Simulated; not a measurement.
# Hg2Cl8RhRb2, r2SCAN: a self-consistent calculation at fixed positions

Program: an electronic-structure code (development build), plane waves with its own PAW datasets. The cell is a known structure type with other elements put in, at an estimated volume. It was generated, and needn't be a real material.

## Input

Lengths are in Å, energies in eV and positions fractional. Keys for the starting density, mixing and convergence are left out.

```yaml
crystal:
  lattice:
    - [5.743032, 3.420667, 0.0]
    - [5.743032, -3.420667, 0.0]
    - [3.368126, 0.0, -9.27399]
  atoms:
    - { symbol: Hg, position: [0.1336, 0.1336, 0.6018] }
    - { symbol: Hg, position: [0.8664, 0.8664, 0.3982] }
    - { symbol: Cl, position: [0.9191, 0.9191, 0.691] }
    - { symbol: Cl, position: [0.0809, 0.0809, 0.309] }
    - { symbol: Cl, position: [0.8981, 0.3693, 0.865] }
    - { symbol: Cl, position: [0.6307, 0.1019, 0.135] }
    - { symbol: Cl, position: [0.1019, 0.6307, 0.135] }
    - { symbol: Cl, position: [0.3693, 0.8981, 0.865] }
    - { symbol: Rh, position: [0.0, 0.0, 0.0] }
    - { symbol: Rb, position: [0.3732, 0.3732, 0.8335] }
    - { symbol: Rb, position: [0.6268, 0.6268, 0.1665] }
    - { symbol: Cl, position: [0.3472, 0.3472, 0.499] }
    - { symbol: Cl, position: [0.6528, 0.6528, 0.501] }
kpoints:
  mp_grid: { grid: [3, 3, 2], shift: [0.0, 0.0, 0.0] }
magnetization:
  spin_polarized: false
scf:
  occupations: { method: cold, width: 0.0333 }
  lower_state_search: "off"
hamiltonian:
  pseudopotentials: { kind: paw }
  xc: r2scan
basis:
  ecutwfc: 500
```

## Result

- Free energy: -49310.1310 eV per cell, -3793.0870 eV per atom (its zero depends on the PAW datasets)
- Energy extrapolated to zero smearing: -49310.1309 eV per cell
- Valence electrons: 131
- k-points at the start of the run: 8
- Spin: not polarised

Electrons near each atom are the smooth valence density's integral over a sphere (radii in Å: Hg 1.40, Cl 1.28, Rh 1.40, Rb 1.40). The spheres may overlap, only waves up to 11 Å⁻¹ are summed, and the values aren't ionic charges.

| Atom | Electrons |
|---|---|
| Hg 1 | 18.56 |
| Hg 2 | 18.56 |
| Cl 3 | 6.22 |
| Cl 4 | 6.22 |
| Cl 5 | 6.28 |
| Cl 6 | 6.28 |
| Cl 7 | 6.28 |
| Cl 8 | 6.28 |
| Rh 9 | 16.25 |
| Rb 10 | 7.46 |
| Rb 11 | 7.46 |
| Cl 12 | 6.23 |
| Cl 13 | 6.23 |

Long-wave Fourier components of the smooth valence density, as its integral over the cell times exp(-iG·r), in electrons:

| h k l | d, Å | Re | Im |
|---|---|---|---|
| 0 0 1 | 9.274 | -6.47 | 0.00 |
| 0 1 0 | 5.779 | 32.9 | 0.00 |
| 1 0 0 | 5.779 | 32.9 | 0.00 |
| 1 1 1 | 5.564 | 34.1 | 0.00 |
| 1 1 0 | 5.398 | 10.0 | 0.00 |
| 0 1 1 | 5.364 | 14.7 | 0.00 |
| 1 0 1 | 5.364 | 14.7 | 0.00 |
| 0 0 2 | 4.637 | 16.9 | 0.00 |
| 0 1 -1 | 4.546 | -22.3 | 0.00 |
| 1 0 -1 | 4.546 | -22.3 | 0.00 |
| 1 1 2 | 4.321 | -8.72 | 0.00 |
| 1 1 -1 | 4.097 | 0.44 | 0.00 |
| 0 1 2 | 3.990 | 0.82 | 0.00 |
| 1 0 2 | 3.990 | 0.82 | 0.00 |

This state isn't known to be the ground state.
